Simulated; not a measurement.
# S4GaInZn, PBE: a self-consistent calculation at fixed positions

Program: an electronic-structure code (development build), plane waves with its own PAW datasets. The cell is a known structure type with other elements put in, at an estimated volume. It was generated, and needn't be a real material.

## Input

Lengths are in Å, energies in eV and positions fractional. Keys for the starting density, mixing and convergence are left out.

```yaml
crystal:
  lattice:
    - [3.78332, 0.0, 0.0]
    - [-1.89166, 3.276452, 0.0]
    - [0.0, 0.0, 12.296997]
  atoms:
    - { symbol: S, position: [0.0, 0.0, 0.342] }
    - { symbol: S, position: [0.3333, 0.6667, 0.102] }
    - { symbol: Ga, position: [0.3333, 0.6667, 0.286] }
    - { symbol: In, position: [0.3333, 0.6667, 0.804] }
    - { symbol: Zn, position: [0.0, 0.0, 0.537] }
    - { symbol: S, position: [0.6667, 0.3333, 0.923] }
    - { symbol: S, position: [0.3333, 0.6667, 0.611] }
kpoints:
  mp_grid: { grid: [6, 6, 2], shift: [0.0, 0.0, 0.5] }
magnetization:
  spin_polarized: false
scf:
  occupations: { method: fermi_dirac }
  lower_state_search: "off"
hamiltonian:
  pseudopotentials: { kind: paw }
  xc: pbe
basis:
  ecutwfc: 420
```

## Result

- Free energy: -16309.7154 eV per cell, -2329.9593 eV per atom (its zero depends on the PAW datasets)
- Energy extrapolated to zero smearing: -16309.6643 eV per cell
- Valence electrons: 62
- k-points at the start of the run: 21
- Spin: not polarised

Electrons near each atom are the smooth valence density's integral over a sphere (radii in Å: S 1.32, Ga 1.40, In 1.40, Zn 1.40). The spheres may overlap, only waves up to 11 Å⁻¹ are summed, and the values aren't ionic charges.

| Atom | Electrons |
|---|---|
| S 1 | 5.50 |
| S 2 | 5.10 |
| Ga 3 | 12.39 |
| In 4 | 11.48 |
| Zn 5 | 11.40 |
| S 6 | 5.12 |
| S 7 | 5.48 |

Long-wave Fourier components of the smooth valence density, as its integral over the cell times exp(-iG·r), in electrons:

| h k l | d, Å | Re | Im |
|---|---|---|---|
| 0 0 1 | 12.297 | -7.75 | 0.22 |
| 0 0 2 | 6.149 | -6.29 | 5.98 |
| 0 0 3 | 4.099 | -4.28 | 12.2 |
| 1 0 0 | 3.276 | -1.43 | -17.8 |
| 0 1 0 | 3.276 | -1.43 | 17.8 |
| 1 -1 0 | 3.276 | -1.44 | 17.8 |
| 1 0 1 | 3.166 | -14.0 | 1.32 |
| 1 0 -1 | 3.166 | -9.04 | 2.04 |
| 0 1 1 | 3.166 | -9.04 | -2.04 |
| 0 1 -1 | 3.166 | -14.0 | -1.32 |
| 1 -1 1 | 3.166 | -9.04 | -2.04 |
| 1 -1 -1 | 3.166 | -14.0 | -1.32 |
| 0 0 4 | 3.074 | 4.35 | -23.4 |
| 1 0 2 | 2.892 | 13.5 | 7.75 |

This state isn't known to be the ground state.
